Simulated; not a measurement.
# Sb2Cd2P4, PBE: a self-consistent calculation at fixed positions

Program: an electronic-structure code (development build), plane waves with its own PAW datasets. The cell is a known structure type with other elements put in, then strained and with its atoms displaced. It was generated, and needn't be a real material.

## Input

Lengths are in Å, energies in eV and positions fractional. Keys for the starting density, mixing and convergence are left out.

```yaml
crystal:
  lattice:
    - [0.004064, 6.05424, 0.001519]
    - [6.006125, 0.004064, -0.00154]
    - [3.006612, 3.027655, -5.957017]
  atoms:
    - { symbol: Sb, position: [0.448651, 0.521895, 0.025573] }
    - { symbol: Sb, position: [0.232713, 0.738527, 0.544101] }
    - { symbol: Cd, position: [0.983109, 0.992105, 0.023587] }
    - { symbol: Cd, position: [0.748263, 0.226, 0.498141] }
    - { symbol: P, position: [0.366209, 0.402915, 0.768168] }
    - { symbol: P, position: [0.626198, 0.127795, 0.270315] }
    - { symbol: P, position: [0.861491, 0.855232, 0.729237] }
    - { symbol: P, position: [0.127722, 0.630926, 0.272696] }
kpoints:
  mp_grid: { grid: [4, 4, 3], shift: [0.0, 0.5, 0.0] }
magnetization:
  spin_polarized: false
scf:
  occupations: { method: fermi_dirac }
  lower_state_search: "off"
hamiltonian:
  pseudopotentials: { kind: paw }
  xc: pbe
basis:
  ecutwfc: 420
```

## Result

- Free energy: -32498.1647 eV per cell, -4062.2706 eV per atom (its zero depends on the PAW datasets)
- Energy extrapolated to zero smearing: -32498.0914 eV per cell
- Valence electrons: 90
- k-points at the start of the run: 24
- Spin: not polarised

Electrons near each atom are the smooth valence density's integral over a sphere (radii in Å: Sb 1.40, Cd 1.40, P 1.39). The spheres may overlap, only waves up to 11 Å⁻¹ are summed, and the values aren't ionic charges.

| Atom | Electrons |
|---|---|
| Sb 1 | 13.18 |
| Sb 2 | 13.22 |
| Cd 3 | 18.69 |
| Cd 4 | 18.85 |
| P 5 | 4.53 |
| P 6 | 4.46 |
| P 7 | 4.56 |
| P 8 | 4.56 |

Long-wave Fourier components of the smooth valence density, as its integral over the cell times exp(-iG·r), in electrons:

| h k l | d, Å | Re | Im |
|---|---|---|---|
| 0 0 1 | 5.957 | -0.98 | -1.40 |
| 1 0 0 | 5.398 | 6.68 | 3.20 |
| 1 0 1 | 5.396 | 7.00 | -8.65 |
| 0 1 1 | 5.364 | -1.13 | 5.51 |
| 0 1 0 | 5.362 | 6.21 | -1.55 |
| 1 1 1 | 4.267 | 0.50 | -2.67 |
| 1 -1 0 | 4.261 | -1.06 | 8.15 |
| 1 1 2 | 3.469 | 46.6 | -13.1 |
| 1 1 0 | 3.469 | 48.2 | 17.5 |
| 1 -1 -1 | 3.467 | 47.2 | 0.23 |
| 1 -1 1 | 3.465 | 48.1 | 6.75 |
| 1 0 -1 | 3.321 | 1.60 | -6.74 |
| 1 0 2 | 3.320 | 0.86 | 2.37 |
| 0 1 2 | 3.313 | 13.4 | -6.22 |

This state isn't known to be the ground state.
